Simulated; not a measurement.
# Pb2Cl2F2Mn, r2SCAN: a self-consistent calculation at fixed positions

Program: an electronic-structure code (development build), plane waves with its own PAW datasets. The cell is a crystal's, with a point defect. It was generated, and needn't be a real material.

## Input

Lengths are in Å, energies in eV and positions fractional. Keys for the starting density, mixing and convergence are left out.

```yaml
crystal:
  lattice:
    - [3.992305, -0.037809, 0.010257]
    - [-0.037809, 4.059201, -0.003357]
    - [0.021301, -0.006972, 8.129472]
  atoms:
    - { symbol: Pb, position: [0.24159, 0.254781, 0.166575] }
    - { symbol: Pb, position: [0.737043, 0.752849, 0.836512] }
    - { symbol: Cl, position: [0.255299, 0.240751, 0.663098] }
    - { symbol: Cl, position: [0.758716, 0.736, 0.343024] }
    - { symbol: F, position: [0.762104, 0.252461, 0.002294] }
    - { symbol: F, position: [0.262537, 0.750802, 0.995754] }
    - { symbol: Mn, position: [0.340175, 0.70781, 0.516638] }
kpoints:
  mp_grid: { grid: [5, 5, 3], shift: [0.5, 0.0, 0.0] }
magnetization:
  spin_polarized: false
scf:
  occupations: { method: fermi_dirac }
  lower_state_search: "off"
hamiltonian:
  pseudopotentials: { kind: paw }
  xc: r2scan
basis:
  ecutwfc: 500
```

## Result

- Free energy: -31533.0840 eV per cell, -4504.7263 eV per atom (its zero depends on the PAW datasets)
- Energy extrapolated to zero smearing: -31533.0046 eV per cell
- Valence electrons: 71
- k-points at the start of the run: 38
- Spin: not polarised

Electrons near each atom are the smooth valence density's integral over a sphere (radii in Å: Pb 1.40, Cl 1.28, F 0.96, Mn 1.40). The spheres may overlap, only waves up to 11 Å⁻¹ are summed, and the values aren't ionic charges.

| Atom | Electrons |
|---|---|
| Pb 1 | 11.84 |
| Pb 2 | 11.89 |
| Cl 3 | 6.32 |
| Cl 4 | 6.32 |
| F 5 | 6.74 |
| F 6 | 6.75 |
| Mn 7 | 14.50 |

Long-wave Fourier components of the smooth valence density, as its integral over the cell times exp(-iG·r), in electrons:

| h k l | d, Å | Re | Im |
|---|---|---|---|
| 0 0 1 | 8.129 | 5.38 | 1.60 |
| 0 0 2 | 4.065 | 10.8 | -2.04 |
| 0 1 0 | 4.059 | -3.50 | 11.7 |
| 1 0 0 | 3.992 | -6.67 | -10.1 |
| 0 1 -1 | 3.634 | 12.3 | -11.6 |
| 0 1 1 | 3.629 | -6.28 | -10.4 |
| 1 0 1 | 3.590 | -0.54 | 7.62 |
| 1 0 -1 | 3.576 | 12.5 | 11.6 |
| 0 1 -2 | 2.874 | 14.2 | 9.60 |
| 1 -1 0 | 2.873 | 3.23 | 8.86 |
| 0 1 2 | 2.870 | -19.3 | 10.4 |
| 1 0 2 | 2.855 | -24.7 | -7.19 |
| 1 0 -2 | 2.841 | 14.2 | -8.42 |
| 1 1 0 | 2.820 | -0.18 | -4.74 |

This state isn't known to be the ground state.
